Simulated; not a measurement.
# Pb2Ge2F8, r2SCAN: a self-consistent calculation at fixed positions

Program: an electronic-structure code (development build), plane waves with its own PAW datasets. The cell is a known structure type with other elements put in, at an estimated volume. It was generated, and needn't be a real material.

## Input

Lengths are in Å, energies in eV and positions fractional. Keys for the starting density, mixing and convergence are left out.

```yaml
crystal:
  lattice:
    - [4.202952, 0.0, 0.0]
    - [2.101476, -7.280308, 0.0]
    - [0.0, 0.0, -5.851267]
  atoms:
    - { symbol: Pb, position: [0.85232, 0.29536, 0.53862] }
    - { symbol: Pb, position: [0.14768, 0.70464, 0.03862] }
    - { symbol: Ge, position: [0.41301, 0.17398, 0.0] }
    - { symbol: Ge, position: [0.58699, 0.82602, 0.5] }
    - { symbol: F, position: [0.302, 0.396, 0.8003] }
    - { symbol: F, position: [0.698, 0.604, 0.3003] }
    - { symbol: F, position: [0.3331, 0.3338, 0.2708] }
    - { symbol: F, position: [0.6669, 0.6662, 0.7708] }
    - { symbol: F, position: [0.4709, 0.0582, 0.6744] }
    - { symbol: F, position: [0.5291, 0.9418, 0.1744] }
    - { symbol: F, position: [0.9225, 0.155, 0.9874] }
    - { symbol: F, position: [0.0775, 0.845, 0.4874] }
kpoints:
  mp_grid: { grid: [5, 3, 3], shift: [0.0, 0.0, 0.5] }
magnetization:
  spin_polarized: false
scf:
  occupations: { method: fermi_dirac }
  lower_state_search: "off"
hamiltonian:
  pseudopotentials: { kind: paw }
  xc: r2scan
basis:
  ecutwfc: 500
```

## Result

- Free energy: -38926.7167 eV per cell, -3243.8931 eV per atom (its zero depends on the PAW datasets)
- Energy extrapolated to zero smearing: -38926.7000 eV per cell
- Valence electrons: 112
- k-points at the start of the run: 16
- Spin: not polarised

Electrons near each atom are the smooth valence density's integral over a sphere (radii in Å: Pb 1.40, Ge 1.40, F 0.96). The spheres may overlap, only waves up to 11 Å⁻¹ are summed, and the values aren't ionic charges.

| Atom | Electrons |
|---|---|
| Pb 1 | 11.63 |
| Pb 2 | 11.63 |
| Ge 3 | 13.26 |
| Ge 4 | 13.26 |
| F 5 | 6.73 |
| F 6 | 6.73 |
| F 7 | 6.73 |
| F 8 | 6.73 |
| F 9 | 6.77 |
| F 10 | 6.77 |
| F 11 | 6.74 |
| F 12 | 6.74 |

Long-wave Fourier components of the smooth valence density, as its integral over the cell times exp(-iG·r), in electrons:

| h k l | d, Å | Re | Im |
|---|---|---|---|
| 0 1 0 | 7.280 | 7.64 | 0.00 |
| 0 1 1 | 4.561 | 6.00 | -10.9 |
| 0 1 -1 | 4.561 | -6.00 | -10.9 |
| 1 0 0 | 4.038 | -18.8 | 0.00 |
| 1 1 0 | 4.038 | -18.8 | 0.00 |
| 0 2 0 | 3.640 | -25.1 | 0.00 |
| 1 0 1 | 3.324 | -1.20 | -18.8 |
| 1 0 -1 | 3.324 | 1.20 | -18.8 |
| 1 1 1 | 3.324 | 1.20 | 18.8 |
| 1 1 -1 | 3.324 | -1.20 | 18.8 |
| 1 2 0 | 3.177 | -0.98 | 0.00 |
| 1 -1 0 | 3.177 | -0.98 | 0.00 |
| 0 2 1 | 3.091 | 4.93 | -28.8 |
| 0 2 -1 | 3.091 | -4.93 | -28.8 |

This state isn't known to be the ground state.
